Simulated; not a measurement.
# CNH4, PBE: a self-consistent calculation at fixed positions

Program: an electronic-structure code (development build), plane waves with its own PAW datasets. The system is an isolated atom, molecule or cluster in a periodic box.

## Input

Lengths are in Å, energies in eV and positions fractional. Keys for the starting density, mixing and convergence are left out.

```yaml
crystal:
  lattice:
    - [11.106077, 0.0, 0.0]
    - [0.0, 10.699467, 0.0]
    - [0.0, 0.0, 9.810418]
  atoms:
    - { symbol: C, position: [0.477486646, 0.523796238, 0.49143609], spin: 0.0 }
    - { symbol: "N", position: [0.56602829, 0.453304916, 0.412883514], spin: 1.0 }
    - { symbol: H, position: [0.397794632, 0.469355155, 0.509601155], spin: 0.0 }
    - { symbol: H, position: [0.516184843, 0.550863886, 0.587116486], spin: 0.0 }
    - { symbol: H, position: [0.454535445, 0.608175351, 0.434498549], spin: 0.0 }
    - { symbol: H, position: [0.602205368, 0.391824649, 0.481895726], spin: 0.0 }
kpoints:
  mp_grid: { grid: [1, 1, 1], shift: [0.0, 0.0, 0.0] }
magnetization:
  spin_polarized: true
scf:
  occupations: { method: fermi_dirac, width: 0.0167 }
hamiltonian:
  pseudopotentials: { kind: paw }
  xc: pbe
basis:
  ecutwfc: 420
```

## Result

- Free energy: -697.2983 eV per cell, -116.2164 eV per atom (its zero depends on the PAW datasets)
- Energy extrapolated to zero smearing: -697.2983 eV per cell
- Valence electrons: 13
- k-points at the start of the run: 1
- Spin: collinear
- Total spin moment of the cell: about 1.0 μB

Electrons near each atom are the smooth valence density's integral over a sphere (radii in Å: C 1.06, N 1.02, H 0.66). The spheres may overlap, only waves up to 11 Å⁻¹ are summed, and the values aren't ionic charges. The spin moments are the program's own, from other spheres that don't overlap.

| Atom | Electrons | Spin moment, μB |
|---|---|---|
| C 1 | 4.75 | 0.00 |
| N 2 | 5.01 | 0.23 |
| H 3 | 0.88 | 0.03 |
| H 4 | 0.90 | 0.02 |
| H 5 | 0.88 | 0.00 |
| H 6 | 0.96 | 0.00 |

Long-wave Fourier components of the smooth valence density, as its integral over the cell times exp(-iG·r), in electrons:

| h k l | d, Å | Re | Im |
|---|---|---|---|
| 1 0 0 | 11.106 | -11.7 | 1.30 |
| 0 1 0 | 10.700 | -11.8 | -0.71 |
| 0 0 1 | 9.810 | -11.4 | -2.83 |
| 1 1 0 | 7.705 | 11.6 | -0.67 |
| 1 -1 0 | 7.705 | 9.64 | -1.61 |
| 1 0 1 | 7.353 | 11.2 | 1.53 |
| 1 0 -1 | 7.353 | 9.25 | -3.40 |
| 0 1 1 | 7.231 | 9.65 | 3.06 |
| 0 1 -1 | 7.231 | 11.1 | -2.00 |
| 1 1 1 | 6.060 | -10.5 | -2.16 |
| 1 1 -1 | 6.060 | -9.87 | 3.09 |
| 1 -1 1 | 6.060 | -10.0 | -0.68 |
| 1 -1 -1 | 6.060 | -6.94 | 2.92 |
| 2 0 0 | 5.553 | 8.36 | -2.07 |

This state isn't known to be the ground state.
